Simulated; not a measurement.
# CuGe11O24, LDA: a self-consistent calculation at fixed positions

Program: an electronic-structure code (development build), plane waves with its own PAW datasets. The cell is a crystal's, with a point defect. It was generated, and needn't be a real material.

## Input

Lengths are in Å, energies in eV and positions fractional. Keys for the starting density, mixing and convergence are left out.

```yaml
crystal:
  lattice:
    - [4.386646, 4.386646, 0.0]
    - [-4.386646, 4.386646, 0.0]
    - [0.0, 0.0, 8.68555909]
  atoms:
    - { symbol: Cu, position: [0.0, 0.0, 0.0], spin: 2.0 }
    - { symbol: Ge, position: [0.0, 0.0, 0.333333333] }
    - { symbol: Ge, position: [0.0, 0.0, 0.666666667] }
    - { symbol: Ge, position: [0.5, 0.5, 0.0] }
    - { symbol: Ge, position: [0.5, 0.5, 0.333333333] }
    - { symbol: Ge, position: [0.5, 0.5, 0.666666667] }
    - { symbol: Ge, position: [0.5, 0.0, 0.166666667] }
    - { symbol: Ge, position: [0.5, 0.0, 0.5] }
    - { symbol: Ge, position: [0.5, 0.0, 0.833333333] }
    - { symbol: Ge, position: [0.0, 0.5, 0.166666667] }
    - { symbol: Ge, position: [0.0, 0.5, 0.5] }
    - { symbol: Ge, position: [0.0, 0.5, 0.833333333] }
    - { symbol: O, position: [0.301966267, 0.0, 0.0] }
    - { symbol: O, position: [0.304, 0.0, 0.333333333] }
    - { symbol: O, position: [0.304, 0.0, 0.666666667] }
    - { symbol: O, position: [0.804, 0.5, 0.0] }
    - { symbol: O, position: [0.804, 0.5, 0.333333333] }
    - { symbol: O, position: [0.804, 0.5, 0.666666667] }
    - { symbol: O, position: [0.698033733, 0.0, 0.0] }
    - { symbol: O, position: [0.696, 0.0, 0.333333333] }
    - { symbol: O, position: [0.696, 0.0, 0.666666667] }
    - { symbol: O, position: [0.196, 0.5, 0.0] }
    - { symbol: O, position: [0.196, 0.5, 0.333333333] }
    - { symbol: O, position: [0.196, 0.5, 0.666666667] }
    - { symbol: O, position: [0.5, 0.696, 0.166666667] }
    - { symbol: O, position: [0.5, 0.696, 0.5] }
    - { symbol: O, position: [0.5, 0.696, 0.833333333] }
    - { symbol: O, position: [0.0, 0.194691958, 0.165554386] }
    - { symbol: O, position: [0.0, 0.196, 0.5] }
    - { symbol: O, position: [0.0, 0.194691958, 0.834445614] }
    - { symbol: O, position: [0.5, 0.304, 0.166666667] }
    - { symbol: O, position: [0.5, 0.304, 0.5] }
    - { symbol: O, position: [0.5, 0.304, 0.833333333] }
    - { symbol: O, position: [0.0, 0.805308042, 0.165554386] }
    - { symbol: O, position: [0.0, 0.804, 0.5] }
    - { symbol: O, position: [0.0, 0.805308042, 0.834445614] }
kpoints:
  mp_grid: { grid: [3, 3, 2], shift: [0.5, 0.5, 0.0] }
magnetization:
  spin_polarized: true
scf:
  occupations: { method: gaussian, width: 0.0313 }
hamiltonian:
  pseudopotentials: { kind: paw }
  xc: lda
basis:
  ecutwfc: 420
total_charge: -1
```

## Result

- Free energy: -66241.8294 eV per cell, -1840.0508 eV per atom (its zero depends on the PAW datasets)
- Energy extrapolated to zero smearing: -66241.8281 eV per cell
- Valence electrons: 318
- k-points at the start of the run: 8
- Spin: collinear

Electrons near each atom are the smooth valence density's integral over a sphere (radii in Å: Cu 1.40, Ge 1.40, O 0.95). The spheres may overlap, only waves up to 11 Å⁻¹ are summed, and the values aren't ionic charges. The spin moments are the program's own, from other spheres that don't overlap.

| Atom | Electrons | Spin moment, μB |
|---|---|---|
| Cu 1 | 20.21 | 0.69 |
| Ge 2 | 14.51 | 0.00 |
| Ge 3 | 14.51 | 0.00 |
| Ge 4 | 14.51 | 0.00 |
| Ge 5 | 14.52 | 0.00 |
| Ge 6 | 14.52 | 0.00 |
| Ge 7 | 14.49 | 0.00 |
| Ge 8 | 14.53 | 0.00 |
| Ge 9 | 14.49 | 0.00 |
| Ge 10 | 14.49 | 0.00 |
| Ge 11 | 14.52 | 0.00 |
| Ge 12 | 14.49 | 0.00 |
| O 13 | 5.75 | 0.03 |
| O 14 | 5.81 | 0.00 |
| O 15 | 5.81 | 0.00 |
| O 16 | 5.80 | 0.00 |
| O 17 | 5.81 | 0.01 |
| O 18 | 5.81 | 0.01 |
| O 19 | 5.75 | 0.03 |
| O 20 | 5.81 | 0.00 |
| O 21 | 5.81 | 0.00 |
| O 22 | 5.80 | 0.00 |
| O 23 | 5.81 | 0.01 |
| O 24 | 5.81 | 0.01 |
| O 25 | 5.81 | 0.00 |
| O 26 | 5.81 | 0.00 |
| O 27 | 5.81 | 0.00 |
| O 28 | 5.76 | 0.11 |
| O 29 | 5.81 | 0.00 |
| O 30 | 5.76 | 0.11 |
| O 31 | 5.81 | 0.00 |
| O 32 | 5.81 | 0.00 |
| O 33 | 5.81 | 0.00 |
| O 34 | 5.76 | 0.11 |
| O 35 | 5.81 | 0.00 |
| O 36 | 5.76 | 0.11 |

Long-wave Fourier components of the smooth valence density, as its integral over the cell times exp(-iG·r), in electrons:

| h k l | d, Å | Re | Im |
|---|---|---|---|
| 0 0 1 | 8.686 | 5.37 | 0.00 |
| 0 1 0 | 6.204 | 5.42 | 0.00 |
| 1 0 0 | 6.204 | 5.39 | 0.00 |
| 0 1 1 | 5.048 | 5.33 | 0.00 |
| 0 1 -1 | 5.048 | 5.33 | 0.00 |
| 1 0 1 | 5.048 | 5.45 | 0.00 |
| 1 0 -1 | 5.048 | 5.45 | 0.00 |
| 1 1 0 | 4.387 | 5.41 | 0.00 |
| 1 -1 0 | 4.387 | 5.41 | 0.00 |
| 0 0 2 | 4.343 | 5.37 | 0.00 |
| 1 1 1 | 3.916 | 5.31 | 0.00 |
| 1 1 -1 | 3.916 | 5.31 | 0.00 |
| 1 -1 1 | 3.916 | 5.31 | 0.00 |
| 1 -1 -1 | 3.916 | 5.31 | 0.00 |

This state isn't known to be the ground state.
